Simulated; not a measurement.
# Mn2Ir2, r2SCAN +U: a self-consistent calculation at fixed positions

Program: an electronic-structure code (development build), plane waves with its own PAW datasets. The cell matches entry 1537920 of the Crystallography Open Database, at 1.028 times its volume per atom.

## Input

Lengths are in Å, energies in eV and positions fractional. Keys for the starting density, mixing and convergence are left out.

```yaml
crystal:
  lattice:
    - [3.890064, 0.0, 0.0]
    - [0.0, 3.890064, 0.0]
    - [0.0, 0.0, 3.676136]
  atoms:
    - { symbol: Mn, position: [0.0, 0.5, 0.5], spin: 4.5 }
    - { symbol: Mn, position: [0.5, 0.0, 0.5], spin: 4.5 }
    - { symbol: Ir, position: [0.0, 0.0, 0.0], spin: 1.0 }
    - { symbol: Ir, position: [0.5, 0.5, 0.0], spin: 1.0 }
kpoints:
  mp_grid: { grid: [5, 5, 5], shift: [0.5, 0.5, 0.5] }
magnetization:
  spin_polarized: true
scf:
  occupations: { method: fermi_dirac, width: 0.0105 }
hamiltonian:
  pseudopotentials: { kind: paw }
  xc: r2scan
  hubbard:
    projectors: all-electron-ortho-atomic
    sites: [{ species: Mn, l: d, u: 7.79, j: 0.51 }]
basis:
  ecutwfc: 500
```

## Result

- Free energy: -31702.4469 eV per cell, -7925.6117 eV per atom (its zero depends on the PAW datasets)
- Energy extrapolated to zero smearing: -31702.4465 eV per cell
- Valence electrons: 64
- k-points at the start of the run: 63 (the crystal's symmetry wasn't imposed)
- Spin: collinear
- Total spin moment of the cell: about 0.3 μB

Electrons near each atom are the smooth valence density's integral over a sphere (radii in Å: Mn 1.40, Ir 1.40). The spheres may overlap, only waves up to 11 Å⁻¹ are summed, and the values aren't ionic charges. The spin moments are the program's own, from other spheres that don't overlap.

| Atom | Electrons | Spin moment, μB |
|---|---|---|
| Mn 1 | 14.49 | -4.46 |
| Mn 2 | 14.50 | 4.47 |
| Ir 3 | 16.28 | 0.14 |
| Ir 4 | 16.28 | 0.14 |

Long-wave Fourier components of the smooth valence density, as its integral over the cell times exp(-iG·r), in electrons:

| h k l | d, Å | Re | Im |
|---|---|---|---|
| 0 0 1 | 3.676 | 0.74 | 0.00 |
| 1 1 0 | 2.751 | -1.23 | 0.00 |
| 1 -1 0 | 2.751 | -1.23 | 0.00 |
| 1 1 1 | 2.202 | 29.8 | 0.00 |
| 1 1 -1 | 2.202 | 29.8 | 0.00 |
| 1 -1 1 | 2.202 | 29.8 | 0.00 |
| 1 -1 -1 | 2.202 | 29.8 | 0.00 |
| 0 2 0 | 1.945 | 25.5 | 0.00 |
| 2 0 0 | 1.945 | 25.5 | 0.00 |
| 0 0 2 | 1.838 | 23.2 | 0.00 |
| 0 2 1 | 1.719 | -4.41 | 0.00 |
| 0 2 -1 | 1.719 | -4.41 | 0.00 |
| 2 0 1 | 1.719 | -4.41 | 0.00 |
| 2 0 -1 | 1.719 | -4.41 | 0.00 |

This state isn't known to be the ground state.
